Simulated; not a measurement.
# F6TiAu, PBE with spin-orbit coupling: a self-consistent calculation at fixed positions

Program: an electronic-structure code (development build), plane waves with its own PAW datasets. The cell is a known structure type with other elements put in, then strained and with its atoms displaced. It was generated, and needn't be a real material.

## Input

Lengths are in Å, energies in eV and positions fractional. Keys for the starting density, mixing and convergence are left out.

```yaml
crystal:
  lattice:
    - [5.027382, -0.055059, 0.057821]
    - [-2.445419, 4.461199, 0.070914]
    - [-0.036585, -2.823792, 4.735757]
  atoms:
    - { symbol: F, position: [0.577621, 0.443396, 0.717437] }
    - { symbol: F, position: [0.422251, 0.568662, 0.278427] }
    - { symbol: Ti, position: [0.500545, 0.991885, 0.501305] }
    - { symbol: F, position: [0.269078, 0.879719, 0.728668] }
    - { symbol: F, position: [0.743491, 0.136744, 0.273184] }
    - { symbol: F, position: [0.86089, 0.12223, 0.731539] }
    - { symbol: F, position: [0.138835, 0.872397, 0.272215] }
    - { symbol: Au, position: [0.993003, 0.993242, 0.990914] }
kpoints:
  mp_grid: { grid: [4, 5, 4], shift: [0.5, 0.0, 0.5] }
magnetization:
  noncollinear: true
  spin_orbit: true
scf:
  occupations: { method: fermi_dirac }
hamiltonian:
  pseudopotentials: { kind: paw_fr }
  xc: pbe
basis:
  ecutwfc: 420
```

## Result

- Free energy: -20538.3826 eV per cell, -2567.2978 eV per atom (its zero depends on the PAW datasets)
- Energy extrapolated to zero smearing: -20538.3162 eV per cell
- Valence electrons: 73
- k-points at the start of the run: 40
- Spin: spinor wavefunctions, with every site's spin moment under 0.01 μB

Electrons near each atom are the smooth valence density's integral over a sphere (radii in Å: F 0.96, Ti 1.40, Au 1.40). The spheres may overlap, only waves up to 11 Å⁻¹ are summed, and the values aren't ionic charges.

| Atom | Electrons |
|---|---|
| F 1 | 6.72 |
| F 2 | 6.74 |
| Ti 3 | 12.78 |
| F 4 | 6.77 |
| F 5 | 6.74 |
| F 6 | 6.76 |
| F 7 | 6.72 |
| Au 8 | 17.74 |

Long-wave Fourier components of the smooth valence density, as its integral over the cell times exp(-iG·r), in electrons:

| h k l | d, Å | Re | Im |
|---|---|---|---|
| 0 0 1 | 4.798 | 0.13 | 0.92 |
| 1 0 0 | 4.233 | 1.63 | 0.72 |
| 1 -1 0 | 4.193 | 2.96 | 0.67 |
| 0 1 -1 | 4.176 | 1.05 | -1.18 |
| 0 1 0 | 3.859 | 27.7 | 1.13 |
| 1 -1 1 | 3.710 | 26.3 | 1.09 |
| 1 0 -1 | 3.683 | 25.5 | 0.29 |
| 1 0 1 | 2.831 | 16.3 | 0.59 |
| 1 -1 -1 | 2.795 | 13.4 | -1.31 |
| 0 1 -2 | 2.727 | 13.5 | -0.83 |
| 1 1 -1 | 2.551 | 4.80 | 1.47 |
| 1 -2 1 | 2.542 | 2.28 | -1.09 |
| 2 -1 0 | 2.514 | 0.52 | 0.29 |
| 0 1 1 | 2.471 | 6.91 | 1.02 |

A later search on this cell and these settings reached a state 4.9 meV per atom lower, so the state above isn't the ground state.
